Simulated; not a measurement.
# Ga4Ca, a composed functional: a self-consistent calculation at fixed positions

Program: an electronic-structure code (development build), plane waves with its own PAW datasets. The cell is a known structure type with other elements put in, at an estimated volume, with no exact symmetry. It was generated, and needn't be a real material.

## Input

Lengths are in Å, energies in eV and positions fractional. Keys for the starting density, mixing and convergence are left out.

```yaml
crystal:
  lattice:
    - [-0.10321158, 4.39902437, 0.06637027]
    - [4.34501117, -0.10321158, 0.04148395]
    - [2.06593812, 2.05997278, -5.70968623]
  atoms:
    - { symbol: Ga, position: [0.412284, 0.442209, 0.197714] }
    - { symbol: Ga, position: [0.726322, 0.640294, 0.738238] }
    - { symbol: Ca, position: [0.921355, 0.02239, 0.018334] }
    - { symbol: Ga, position: [0.753488, 0.259283, 0.490259] }
    - { symbol: Ga, position: [0.298882, 0.651177, 0.466819] }
kpoints:
  mp_grid: { grid: [4, 5, 3], shift: [0.0, 0.5, 0.5] }
magnetization:
  spin_polarized: false
scf:
  occupations: { method: fermi_dirac, width: 0.0161 }
  lower_state_search: "off"
hamiltonian:
  pseudopotentials: { kind: paw }
  xc:
    exchange: { pbe: { weight: 1.0, kappa: 1.208, mu: 0.2708 } }
    correlation: lyp
basis:
  ecutwfc: 420
```

## Result

- Free energy: -17080.9830 eV per cell, -3416.1966 eV per atom (its zero depends on the PAW datasets)
- Energy extrapolated to zero smearing: -17080.9826 eV per cell
- Valence electrons: 62
- k-points at the start of the run: 31
- Spin: not polarised

Electrons near each atom are the smooth valence density's integral over a sphere (radii in Å: Ga 1.40, Ca 1.40). The spheres may overlap, only waves up to 11 Å⁻¹ are summed, and the values aren't ionic charges.

| Atom | Electrons |
|---|---|
| Ga 1 | 12.32 |
| Ga 2 | 12.12 |
| Ca 3 | 8.43 |
| Ga 4 | 12.05 |
| Ga 5 | 12.29 |

Long-wave Fourier components of the smooth valence density, as its integral over the cell times exp(-iG·r), in electrons:

| h k l | d, Å | Re | Im |
|---|---|---|---|
| 0 0 1 | 5.761 | -11.9 | -3.48 |
| 1 0 0 | 4.148 | -7.42 | 8.78 |
| 0 1 0 | 4.089 | -16.4 | 1.45 |
| 1 0 1 | 4.064 | -10.5 | 6.96 |
| 0 1 1 | 4.035 | 0.03 | 2.46 |
| 1 -1 0 | 3.164 | 6.90 | 7.61 |
| 1 1 1 | 3.017 | 4.14 | -11.6 |
| 1 0 -1 | 2.937 | 19.2 | -6.09 |
| 0 1 -1 | 2.905 | 17.7 | -3.22 |
| 0 0 2 | 2.880 | 6.24 | -3.36 |
| 1 0 2 | 2.848 | 11.0 | 1.24 |
| 0 1 2 | 2.848 | 9.16 | -4.70 |
| 1 -1 -1 | 2.782 | 12.4 | -3.05 |
| 1 -1 1 | 2.764 | 27.9 | -2.09 |

This state isn't known to be the ground state.
